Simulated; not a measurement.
# ITmO4Bi2, r2SCAN: a self-consistent calculation at fixed positions

Program: an electronic-structure code (development build), plane waves with its own PAW datasets. The cell is strained, with displaced atoms. It was generated, and needn't be a real material.

## Input

Lengths are in Å, energies in eV and positions fractional. Keys for the starting density, mixing and convergence are left out.

```yaml
crystal:
  lattice:
    - [4.010446, 0.044005, -0.049609]
    - [0.044005, 3.929656, 0.063855]
    - [-0.122056, 0.157106, 9.7401]
  atoms:
    - { symbol: I, position: [0.02485, 0.00458, 0.492435] }
    - { symbol: Tm, position: [0.018655, 0.973293, 0.003529] }
    - { symbol: O, position: [0.511461, 0.020354, 0.866473] }
    - { symbol: O, position: [0.032246, 0.533246, 0.849065] }
    - { symbol: O, position: [0.47613, 0.008288, 0.127961] }
    - { symbol: O, position: [0.976303, 0.435167, 0.1309] }
    - { symbol: Bi, position: [0.472124, 0.465051, 0.735824] }
    - { symbol: Bi, position: [0.550167, 0.472547, 0.250706] }
kpoints:
  mp_grid: { grid: [5, 5, 2], shift: [0.5, 0.0, 0.0] }
magnetization:
  spin_polarized: false
scf:
  occupations: { method: fermi_dirac }
  lower_state_search: standard
hamiltonian:
  pseudopotentials: { kind: paw }
  xc: r2scan
basis:
  ecutwfc: 500
```

## Result

- Free energy: -47550.4435 eV per cell, -5943.8054 eV per atom (its zero depends on the PAW datasets)
- Energy extrapolated to zero smearing: -47550.2746 eV per cell
- Valence electrons: 94
- k-points at the start of the run: 26
- Spin: not polarised

Electrons near each atom are the smooth valence density's integral over a sphere (radii in Å: I 1.40, Tm 1.40, O 0.95, Bi 1.40). The spheres may overlap, only waves up to 11 Å⁻¹ are summed, and the values aren't ionic charges.

| Atom | Electrons |
|---|---|
| I 1 | 15.13 |
| Tm 2 | 20.82 |
| O 3 | 5.66 |
| O 4 | 5.67 |
| O 5 | 5.69 |
| O 6 | 5.72 |
| Bi 7 | 12.70 |
| Bi 8 | 12.68 |

Long-wave Fourier components of the smooth valence density, as its integral over the cell times exp(-iG·r), in electrons:

| h k l | d, Å | Re | Im |
|---|---|---|---|
| 0 0 1 | 9.734 | 20.0 | -0.66 |
| 0 0 2 | 4.867 | 7.72 | -1.70 |
| 1 0 0 | 4.009 | 10.8 | -3.37 |
| 0 1 0 | 3.927 | 11.1 | -3.08 |
| 1 0 -1 | 3.740 | 1.08 | 0.59 |
| 0 1 1 | 3.684 | 5.51 | 0.70 |
| 1 0 1 | 3.674 | 10.9 | -1.42 |
| 0 1 -1 | 3.601 | 8.68 | 3.37 |
| 0 0 3 | 3.245 | -7.63 | -4.29 |
| 1 0 -2 | 3.134 | 40.5 | -5.73 |
| 0 1 2 | 3.107 | 40.5 | 6.87 |
| 1 0 2 | 3.056 | 40.4 | -2.97 |
| 0 1 -2 | 3.009 | 44.4 | 3.71 |
| 1 1 0 | 2.838 | 22.4 | 0.64 |

This state isn't known to be the ground state.
